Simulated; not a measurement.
# TeC4O4, r2SCAN: a self-consistent calculation at fixed positions

Program: an electronic-structure code (development build), plane waves with its own PAW datasets. The system is an isolated atom, molecule or cluster in a periodic box.

## Input

Lengths are in Å, energies in eV and positions fractional. Keys for the starting density, mixing and convergence are left out.

```yaml
crystal:
  lattice:
    - [10.656415, 0.0, 0.0]
    - [0.0, 10.656415, 0.0]
    - [0.0, 0.0, 10.656415]
  atoms:
    - { symbol: Te, position: [0.5, 0.5, 0.5] }
    - { symbol: C, position: [0.60704115, 0.60704115, 0.60704115] }
    - { symbol: O, position: [0.669346609, 0.669346609, 0.669346609] }
    - { symbol: C, position: [0.60704115, 0.39295885, 0.39295885] }
    - { symbol: O, position: [0.669346609, 0.330653391, 0.330653391] }
    - { symbol: C, position: [0.39295885, 0.60704115, 0.39295885] }
    - { symbol: O, position: [0.330653391, 0.669346609, 0.330653391] }
    - { symbol: C, position: [0.39295885, 0.39295885, 0.60704115] }
    - { symbol: O, position: [0.330653391, 0.330653391, 0.669346609] }
kpoints:
  mp_grid: { grid: [1, 1, 1], shift: [0.0, 0.0, 0.0] }
magnetization:
  spin_polarized: false
scf:
  occupations: { method: fermi_dirac }
  lower_state_search: "off"
hamiltonian:
  pseudopotentials: { kind: paw }
  xc: r2scan
basis:
  ecutwfc: 500
```

## Result

- Free energy: -10256.2907 eV per cell, -1139.5879 eV per atom (its zero depends on the PAW datasets)
- Energy extrapolated to zero smearing: -10256.2455 eV per cell
- Valence electrons: 56
- k-points at the start of the run: 1
- Spin: not polarised

Electrons near each atom are the smooth valence density's integral over a sphere (radii in Å: Te 1.40, C 1.06, O 0.95). The spheres may overlap, only waves up to 11 Å⁻¹ are summed, and the values aren't ionic charges.

| Atom | Electrons |
|---|---|
| Te 1 | 14.83 |
| C 2 | 4.95 |
| O 3 | 5.99 |
| C 4 | 4.95 |
| O 5 | 5.99 |
| C 6 | 4.95 |
| O 7 | 5.99 |
| C 8 | 4.95 |
| O 9 | 5.99 |

Long-wave Fourier components of the smooth valence density, as its integral over the cell times exp(-iG·r), in electrons:

| h k l | d, Å | Re | Im |
|---|---|---|---|
| 0 0 1 | 10.656 | -38.2 | 0.00 |
| 0 1 0 | 10.656 | -38.2 | 0.00 |
| 1 0 0 | 10.656 | -38.2 | 0.00 |
| 0 1 1 | 7.535 | 28.5 | 0.00 |
| 0 1 -1 | 7.535 | 28.5 | 0.00 |
| 1 0 1 | 7.535 | 28.5 | 0.00 |
| 1 0 -1 | 7.535 | 28.5 | 0.00 |
| 1 1 0 | 7.535 | 28.5 | 0.00 |
| 1 -1 0 | 7.535 | 28.5 | 0.00 |
| 1 1 1 | 6.152 | -22.7 | -18.3 |
| 1 1 -1 | 6.152 | -22.7 | 18.3 |
| 1 -1 1 | 6.152 | -22.7 | 18.3 |
| 1 -1 -1 | 6.152 | -22.7 | -18.3 |
| 0 0 2 | 5.328 | 4.33 | 0.00 |

This state isn't known to be the ground state.
